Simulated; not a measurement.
# Te4CdAl2, PBE: a self-consistent calculation at fixed positions

Program: an electronic-structure code (development build), plane waves with its own PAW datasets. The cell is strained, with displaced atoms. It was generated, and needn't be a real material.

## Input

Lengths are in Å, energies in eV and positions fractional. Keys for the starting density, mixing and convergence are left out.

```yaml
crystal:
  lattice:
    - [0.127783, 5.752327, -0.098238]
    - [6.15791, 0.127783, -0.169145]
    - [3.314637, 3.039829, -6.215008]
  atoms:
    - { symbol: Te, position: [0.381307, 0.373009, 0.718607] }
    - { symbol: Te, position: [0.583695, 0.12483, 0.264215] }
    - { symbol: Te, position: [0.896217, 0.88581, 0.75488] }
    - { symbol: Te, position: [0.157524, 0.650535, 0.247674] }
    - { symbol: Cd, position: [0.986661, 0.973872, 0.007513] }
    - { symbol: Al, position: [0.78408, 0.211554, 0.50248] }
    - { symbol: Al, position: [0.531182, 0.478614, 0.990863] }
kpoints:
  mp_grid: { grid: [4, 4, 3], shift: [0.5, 0.5, 0.5] }
magnetization:
  spin_polarized: false
scf:
  occupations: { method: fermi_dirac }
  lower_state_search: "off"
hamiltonian:
  pseudopotentials: { kind: paw }
  xc: pbe
basis:
  ecutwfc: 420
```

## Result

- Free energy: -37250.2297 eV per cell, -5321.4614 eV per atom (its zero depends on the PAW datasets)
- Energy extrapolated to zero smearing: -37250.2294 eV per cell
- Valence electrons: 90
- k-points at the start of the run: 24
- Spin: not polarised

Electrons near each atom are the smooth valence density's integral over a sphere (radii in Å: Te 1.40, Cd 1.40, Al 1.40). The spheres may overlap, only waves up to 11 Å⁻¹ are summed, and the values aren't ionic charges.

| Atom | Electrons |
|---|---|
| Te 1 | 14.16 |
| Te 2 | 14.28 |
| Te 3 | 14.41 |
| Te 4 | 14.21 |
| Cd 5 | 19.07 |
| Al 6 | 2.13 |
| Al 7 | 2.12 |

Long-wave Fourier components of the smooth valence density, as the integral over the cell of the density times exp(-iG·r), in electrons:

| h k l | d, Å | Re | Im |
|---|---|---|---|
| 0 0 1 | 6.072 | 14.5 | -0.91 |
| 0 1 1 | 5.609 | 18.5 | 5.91 |
| 0 1 0 | 5.367 | 18.1 | 1.59 |
| 1 0 1 | 5.259 | 14.9 | 5.60 |
| 1 0 0 | 5.132 | 12.4 | -2.02 |
| 1 1 1 | 4.287 | 15.3 | 1.88 |
| 1 -1 0 | 4.113 | 16.1 | -5.04 |
| 1 1 2 | 3.609 | 15.0 | -39.6 |
| 0 1 2 | 3.469 | 9.95 | 3.85 |
| 1 -1 -1 | 3.428 | 15.9 | -41.9 |
| 1 1 0 | 3.405 | 19.0 | 44.1 |
| 1 -1 1 | 3.384 | 13.7 | 38.9 |
| 1 0 2 | 3.360 | 11.6 | 5.85 |
| 0 1 -1 | 3.299 | 12.5 | 6.27 |

This state isn't known to be the ground state.
